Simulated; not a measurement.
# Si4C3P, a composed functional: a self-consistent calculation at fixed positions

Program: an electronic-structure code (development build), plane waves with its own PAW datasets. The cell is a crystal's, with a point defect. It was generated, and needn't be a real material.

## Input

Lengths are in Å, energies in eV and positions fractional. Keys for the starting density, mixing and convergence are left out.

```yaml
crystal:
  lattice:
    - [-2.170151, 2.325711, 4.649221]
    - [2.330781, -2.285996, 4.709679]
    - [2.254825, 2.310212, 0.050086]
  atoms:
    - { symbol: Si, position: [0.945361, 0.984915, 0.04364] }
    - { symbol: Si, position: [0.987178, 0.504104, 0.521705] }
    - { symbol: Si, position: [0.49183, 0.978856, 0.487657] }
    - { symbol: Si, position: [0.493805, 0.465962, 0.997738] }
    - { symbol: C, position: [0.048506, 0.139899, 0.551753] }
    - { symbol: C, position: [0.095999, 0.607439, 0.037014] }
    - { symbol: C, position: [0.620256, 0.13085, 0.06156] }
    - { symbol: P, position: [0.594575, 0.610564, 0.561292] }
kpoints:
  mp_grid: { grid: [2, 2, 4], shift: [0, 0, 0] }
magnetization:
  spin_polarized: false
scf:
  occupations: { method: gaussian, width: 0.0315 }
hamiltonian:
  pseudopotentials: { kind: paw }
  xc:
    exchange: pbe
    correlation: pbe
    exx: { coeff: 0.42, omega: 0.238 }
total_charge: -2
basis:
  ecutwfc: 420
```

## Result

The hybrid ran on the mesh above. Its free energy and density were then corrected to a 4×4×6 mesh, by adding the change that a PBE run showed between the two meshes.

- Free energy: -4027.6529 eV per cell, -503.4566 eV per atom (its zero depends on the PAW datasets)
- Valence electrons: 35
- k-points at the start of the run: 12
- Spin: not polarised

Electrons near each atom are the smooth valence density's integral over a sphere (radii in Å: Si 1.40, C 1.06, P 1.39). The spheres may overlap, only waves up to 11 Å⁻¹ are summed, and the values aren't ionic charges.

| Atom | Electrons |
|---|---|
| Si 1 | 4.48 |
| Si 2 | 4.57 |
| Si 3 | 4.15 |
| Si 4 | 5.00 |
| C 5 | 3.91 |
| C 6 | 4.12 |
| C 7 | 4.35 |
| P 8 | 6.19 |

Long-wave Fourier components of the smooth valence density, as its integral over the cell times exp(-iG·r), in electrons:

| h k l | d, Å | Re | Im |
|---|---|---|---|
| 0 1 0 | 5.353 | -0.98 | -0.55 |
| 1 0 0 | 5.258 | 0.30 | 2.36 |
| 1 1 0 | 4.677 | 1.05 | 1.06 |
| 0 0 1 | 3.226 | 0.53 | -0.16 |
| 1 -1 0 | 3.221 | -0.92 | 1.34 |
| 1 2 0 | 2.828 | 0.41 | -1.32 |
| 1 0 1 | 2.797 | -0.45 | 0.47 |
| 2 1 0 | 2.786 | -0.62 | 0.20 |
| 0 1 -1 | 2.767 | -0.46 | 0.89 |
| 0 1 1 | 2.760 | -0.67 | -0.39 |
| 1 0 -1 | 2.705 | -0.92 | -0.11 |
| 1 1 1 | 2.695 | 3.69 | 8.27 |
| 0 2 0 | 2.677 | 2.97 | -7.22 |
| 2 0 0 | 2.629 | 5.57 | -5.88 |

This state isn't known to be the ground state.
